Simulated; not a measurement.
# Mn2Se4Cs4, PBEsol: a self-consistent calculation at fixed positions

Program: an electronic-structure code (development build), plane waves with its own PAW datasets. The cell is strained, with displaced atoms. It was generated, and needn't be a real material.

## Input

Lengths are in Å, energies in eV and positions fractional. Keys for the starting density, mixing and convergence are left out.

```yaml
crystal:
  lattice:
    - [-0.075331, 0.030913, 6.638128]
    - [7.525935, 0.056136, -0.085531]
    - [3.853607, 7.235901, -3.328708]
  atoms:
    - { symbol: Mn, position: [0.247653, 0.014978, 0.004275] }
    - { symbol: Mn, position: [0.746441, 0.000563, 0.999855] }
    - { symbol: Se, position: [0.90856, 0.284354, 0.795018] }
    - { symbol: Se, position: [0.101603, 0.726059, 0.185453] }
    - { symbol: Se, position: [0.589954, 0.106222, 0.181563] }
    - { symbol: Se, position: [0.388767, 0.92852, 0.81094] }
    - { symbol: Cs, position: [0.147173, 0.185874, 0.300804] }
    - { symbol: Cs, position: [0.826771, 0.820598, 0.692974] }
    - { symbol: Cs, position: [0.343896, 0.485801, 0.70065] }
    - { symbol: Cs, position: [0.661998, 0.511211, 0.300502] }
kpoints:
  mp_grid: { grid: [3, 3, 3], shift: [0.0, 0.5, 0.0] }
magnetization:
  spin_polarized: false
scf:
  occupations: { method: cold, width: 0.0138 }
  lower_state_search: "off"
hamiltonian:
  pseudopotentials: { kind: paw }
  xc: pbesol
basis:
  ecutwfc: 420
```

## Result

- Free energy: -51782.0676 eV per cell, -5178.2068 eV per atom (its zero depends on the PAW datasets)
- Energy extrapolated to zero smearing: -51782.0674 eV per cell
- Valence electrons: 130
- k-points at the start of the run: 14
- Spin: not polarised

Electrons near each atom are the smooth valence density's integral over a sphere (radii in Å: Mn 1.40, Se 1.40, Cs 1.40). The spheres may overlap, only waves up to 11 Å⁻¹ are summed, and the values aren't ionic charges.

| Atom | Electrons |
|---|---|
| Mn 1 | 14.30 |
| Mn 2 | 14.16 |
| Se 3 | 14.98 |
| Se 4 | 14.98 |
| Se 5 | 14.99 |
| Se 6 | 14.98 |
| Cs 7 | 6.69 |
| Cs 8 | 6.69 |
| Cs 9 | 6.70 |
| Cs 10 | 6.69 |

Long-wave Fourier components of the smooth valence density, as its integral over the cell times exp(-iG·r), in electrons:

| h k l | d, Å | Re | Im |
|---|---|---|---|
| 0 0 1 | 7.222 | 40.7 | 0.47 |
| 0 1 1 | 6.714 | 40.1 | -0.54 |
| 0 1 0 | 6.632 | 38.9 | -4.15 |
| 1 0 0 | 6.052 | 0.26 | -1.60 |
| 1 0 -1 | 6.009 | -1.39 | -2.64 |
| 1 -1 -1 | 5.034 | 1.77 | -3.13 |
| 1 1 0 | 4.922 | -1.08 | -0.69 |
| 1 -1 -2 | 4.136 | 27.6 | -1.07 |
| 1 -1 0 | 4.125 | -27.4 | -3.63 |
| 1 1 1 | 4.099 | 27.2 | -0.71 |
| 0 1 2 | 4.083 | 28.2 | 1.58 |
| 1 1 -1 | 4.036 | -29.1 | 4.37 |
| 0 1 -1 | 4.028 | 28.4 | -1.47 |
| 1 0 1 | 3.915 | -1.36 | -0.78 |

This state isn't known to be the ground state.
